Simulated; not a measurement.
# Hg, r2SCAN: a self-consistent calculation at fixed positions

Program: an electronic-structure code (development build), plane waves with its own PAW datasets. The cell is a known structure type with other elements put in, at an estimated volume. It was generated, and needn't be a real material.

## Input

Lengths are in Å, energies in eV and positions fractional. Keys for the starting density, mixing and convergence are left out.

```yaml
crystal:
  lattice:
    - [0.0, 2.315139, 2.315139]
    - [2.315139, 0.0, 2.315139]
    - [2.315139, 2.315139, 0.0]
  atoms:
    - { symbol: Hg, position: [0.0, 0.0, 0.0] }
kpoints:
  mp_grid: { grid: [7, 7, 7], shift: [0.0, 0.0, 0.0] }
magnetization:
  spin_polarized: false
scf:
  occupations: { method: gaussian, width: 0.1087 }
  lower_state_search: "off"
hamiltonian:
  pseudopotentials: { kind: paw }
  xc: r2scan
basis:
  ecutwfc: 500
```

## Result

- Free energy: -13827.7810 eV per cell, -13827.7810 eV per atom (its zero depends on the PAW datasets)
- Energy extrapolated to zero smearing: -13827.7786 eV per cell
- Valence electrons: 20
- k-points at the start of the run: 20
- Spin: not polarised

Electrons near each atom are the smooth valence density's integral over a sphere (radii in Å: Hg 1.40). The spheres may overlap, only waves up to 11 Å⁻¹ are summed, and the values aren't ionic charges.

| Atom | Electrons |
|---|---|
| Hg 1 | 18.53 |

Long-wave Fourier components of the smooth valence density, as its integral over the cell times exp(-iG·r), in electrons:

| h k l | d, Å | Re | Im |
|---|---|---|---|
| 0 0 1 | 2.673 | 11.3 | 0.00 |
| 0 1 0 | 2.673 | 11.3 | 0.00 |
| 1 0 0 | 2.673 | 11.3 | 0.00 |
| 1 1 1 | 2.673 | 11.3 | 0.00 |
| 0 1 1 | 2.315 | 9.59 | 0.00 |
| 1 0 1 | 2.315 | 9.59 | 0.00 |
| 1 1 0 | 2.315 | 9.59 | 0.00 |
| 0 1 -1 | 1.637 | 5.34 | 0.00 |
| 1 0 -1 | 1.637 | 5.34 | 0.00 |
| 1 1 2 | 1.637 | 5.34 | 0.00 |
| 1 -1 0 | 1.637 | 5.34 | 0.00 |
| 1 2 1 | 1.637 | 5.34 | 0.00 |
| 2 1 1 | 1.637 | 5.34 | 0.00 |
| 0 1 2 | 1.396 | 3.51 | 0.00 |

This state isn't known to be the ground state.
